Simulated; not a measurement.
# Ga4YLiO, PBE: a self-consistent calculation at fixed positions

Program: an electronic-structure code (development build), plane waves with its own PAW datasets. The cell is a crystal's, with a point defect. It was generated, and needn't be a real material.

## Input

Lengths are in Å, energies in eV and positions fractional. Keys for the starting density, mixing and convergence are left out.

```yaml
crystal:
  lattice:
    - [4.404634, -0.006887, -0.034266]
    - [-2.208282, 3.910888, 0.037772]
    - [-0.054546, 0.037937, 7.125791]
  atoms:
    - { symbol: Ga, position: [0.676203, 0.341251, 0.221683] }
    - { symbol: Ga, position: [0.643796, 0.303276, 0.777713] }
    - { symbol: Ga, position: [0.32553, 0.683096, 0.318256] }
    - { symbol: Ga, position: [0.331377, 0.641843, 0.691596] }
    - { symbol: "Y", position: [0.056639, 0.040643, 0.012718] }
    - { symbol: Li, position: [0.002896, 0.004758, 0.489657] }
    - { symbol: O, position: [0.5073, 0.009248, 0.502958] }
kpoints:
  mp_grid: { grid: [5, 5, 3], shift: [0.5, 0.0, 0.5] }
magnetization:
  spin_polarized: false
scf:
  occupations: { method: fermi_dirac }
  lower_state_search: "off"
hamiltonian:
  pseudopotentials: { kind: paw }
  xc: pbe
basis:
  ecutwfc: 420
```

## Result

- Free energy: -19754.2131 eV per cell, -2822.0304 eV per atom (its zero depends on the PAW datasets)
- Energy extrapolated to zero smearing: -19754.1804 eV per cell
- Valence electrons: 72
- k-points at the start of the run: 38
- Spin: not polarised

Electrons near each atom are the smooth valence density's integral over a sphere (radii in Å: Ga 1.40, Y 1.40, Li 1.40, O 0.95). The spheres may overlap, only waves up to 11 Å⁻¹ are summed, and the values aren't ionic charges.

| Atom | Electrons |
|---|---|
| Ga 1 | 12.11 |
| Ga 2 | 12.09 |
| Ga 3 | 12.43 |
| Ga 4 | 12.23 |
| Y 5 | 8.88 |
| Li 6 | 2.76 |
| O 7 | 5.70 |

Long-wave Fourier components of the smooth valence density, as its integral over the cell times exp(-iG·r), in electrons:

| h k l | d, Å | Re | Im |
|---|---|---|---|
| 0 0 1 | 7.125 | -4.06 | -0.53 |
| 0 1 0 | 3.907 | -5.95 | -3.15 |
| 1 -1 0 | 3.842 | -17.1 | -0.70 |
| 1 0 0 | 3.832 | -17.2 | -2.97 |
| 0 0 2 | 3.562 | -19.5 | -0.13 |
| 0 1 1 | 3.441 | 3.36 | -11.1 |
| 0 1 -1 | 3.411 | -0.49 | -9.96 |
| 1 -1 -1 | 3.408 | 12.4 | -11.0 |
| 1 0 -1 | 3.386 | 9.00 | 9.87 |
| 1 0 1 | 3.363 | 10.7 | 4.49 |
| 1 -1 1 | 3.355 | 8.78 | -8.59 |
| 0 1 2 | 2.647 | 21.8 | 3.70 |
| 1 -1 -2 | 2.637 | 15.9 | 5.14 |
| 1 0 -2 | 2.620 | 14.7 | -3.28 |

This state isn't known to be the ground state.
